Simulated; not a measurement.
# BaO3Ti, r2SCAN: a self-consistent calculation at fixed positions

Program: an electronic-structure code (development build), plane waves with its own PAW datasets. The cell is strained, with displaced atoms. It was generated, and needn't be a real material.

## Input

Lengths are in Å, energies in eV and positions fractional. Keys for the starting density, mixing and convergence are left out.

```yaml
crystal:
  lattice:
    - [3.805204, -0.050462, 0.036309]
    - [-0.050462, 3.987234, 0.008539]
    - [0.036309, 0.008539, 3.953607]
  atoms:
    - { symbol: Ba, position: [0.966871, 0.995019, 0.988048] }
    - { symbol: O, position: [0.51246, 0.521712, 0.982264] }
    - { symbol: O, position: [0.987212, 0.539511, 0.488321] }
    - { symbol: O, position: [0.451789, 0.004818, 0.507319] }
    - { symbol: Ti, position: [0.536587, 0.480016, 0.507162] }
kpoints:
  mp_grid: { grid: [5, 5, 5], shift: [0.0, 0.0, 0.0] }
magnetization:
  spin_polarized: false
scf:
  occupations: { method: tetrahedron }
  lower_state_search: "off"
hamiltonian:
  pseudopotentials: { kind: paw }
  xc: r2scan
basis:
  ecutwfc: 500
```

## Result

- Free energy: -10183.0758 eV per cell, -2036.6152 eV per atom (its zero depends on the PAW datasets)
- Valence electrons: 40
- k-points at the start of the run: 63
- Spin: not polarised

Electrons near each atom are the smooth valence density's integral over a sphere (radii in Å: Ba 1.40, O 0.95, Ti 1.40). The spheres may overlap, only waves up to 11 Å⁻¹ are summed, and the values aren't ionic charges.

| Atom | Electrons |
|---|---|
| Ba 1 | 7.51 |
| O 2 | 5.79 |
| O 3 | 5.85 |
| O 4 | 5.77 |
| Ti 5 | 12.31 |

Long-wave Fourier components of the smooth valence density, as its integral over the cell times exp(-iG·r), in electrons:

| h k l | d, Å | Re | Im |
|---|---|---|---|
| 0 1 0 | 3.986 | -8.24 | 0.90 |
| 0 0 1 | 3.953 | -8.53 | 1.23 |
| 1 0 0 | 3.804 | -8.19 | 2.25 |
| 0 1 1 | 2.813 | 5.36 | 0.55 |
| 0 1 -1 | 2.800 | 5.22 | 0.68 |
| 1 -1 0 | 2.788 | 5.41 | -4.44 |
| 1 0 1 | 2.767 | 4.87 | -0.77 |
| 1 1 0 | 2.717 | 5.15 | -1.39 |
| 1 0 -1 | 2.716 | 4.85 | 1.37 |
| 1 -1 1 | 2.290 | 6.91 | 5.75 |
| 1 -1 -1 | 2.267 | 6.77 | 3.94 |
| 1 1 1 | 2.257 | 6.71 | 1.45 |
| 1 1 -1 | 2.222 | 6.18 | -0.30 |
| 0 2 0 | 1.993 | 14.2 | -1.27 |

This state isn't known to be the ground state.
